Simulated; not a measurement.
# Cl6Ru2, LDA: a self-consistent calculation at fixed positions

Program: an electronic-structure code (development build), plane waves with its own PAW datasets. The cell matches entry 1539543 of the Crystallography Open Database, at 1.014 times its volume per atom.

## Input

Lengths are in Å, energies in eV and positions fractional. Keys for the starting density, mixing and convergence are left out.

```yaml
crystal:
  lattice:
    - [6.15450704, 0.0, 0.0]
    - [-3.07725352, 5.32996387, 0.0]
    - [0.0, 0.0, 5.68023319]
  atoms:
    - { symbol: Cl, position: [0.31, 0.0, 0.25] }
    - { symbol: Cl, position: [0.31, 0.31, 0.75] }
    - { symbol: Cl, position: [0.0, 0.31, 0.25] }
    - { symbol: Cl, position: [0.69, 0.0, 0.75] }
    - { symbol: Cl, position: [0.69, 0.69, 0.25] }
    - { symbol: Cl, position: [0.0, 0.69, 0.75] }
    - { symbol: Ru, position: [0.0, 0.0, 0.0] }
    - { symbol: Ru, position: [0.0, 0.0, 0.5] }
kpoints:
  mp_grid: { grid: [4, 4, 3], shift: [0.0, 0.0, 0.0] }
magnetization:
  spin_polarized: false
scf:
  occupations: { method: methfessel_paxton, width: 0.1444 }
  lower_state_search: "off"
hamiltonian:
  pseudopotentials: { kind: paw }
  xc: lda
basis:
  ecutwfc: 420
```

## Result

- Free energy: -17785.0152 eV per cell, -2223.1269 eV per atom (its zero depends on the PAW datasets)
- Energy extrapolated to zero smearing: -17785.0124 eV per cell
- Valence electrons: 74
- k-points at the start of the run: 8
- Spin: not polarised

Electrons near each atom are the smooth valence density's integral over a sphere (radii in Å: Cl 1.28, Ru 1.40). The spheres may overlap, only waves up to 11 Å⁻¹ are summed, and the values aren't ionic charges.

| Atom | Electrons |
|---|---|
| Cl 1 | 6.19 |
| Cl 2 | 6.19 |
| Cl 3 | 6.19 |
| Cl 4 | 6.19 |
| Cl 5 | 6.19 |
| Cl 6 | 6.19 |
| Ru 7 | 15.25 |
| Ru 8 | 15.25 |

Long-wave Fourier components of the smooth valence density, as the integral over the cell of the density times exp(-iG·r), in electrons:

| h k l | d, Å | Re | Im |
|---|---|---|---|
| 1 0 0 | 5.330 | 29.5 | 0.00 |
| 1 -1 0 | 5.330 | 29.5 | 0.00 |
| 0 1 0 | 5.330 | 29.5 | 0.00 |
| 2 -1 0 | 3.077 | 9.20 | 0.00 |
| 1 1 0 | 3.077 | 9.20 | 0.00 |
| 1 -2 0 | 3.077 | 9.20 | 0.00 |
| 0 0 2 | 2.840 | -0.98 | 0.00 |
| 2 -1 1 | 2.706 | 14.7 | 0.00 |
| 2 -1 -1 | 2.706 | -14.7 | 0.00 |
| 1 1 1 | 2.706 | -14.7 | 0.00 |
| 1 1 -1 | 2.706 | 14.7 | 0.00 |
| 1 -2 1 | 2.706 | -14.7 | 0.00 |
| 1 -2 -1 | 2.706 | 14.7 | 0.00 |
| 2 0 0 | 2.665 | 14.0 | 0.00 |

This state isn't known to be the ground state.
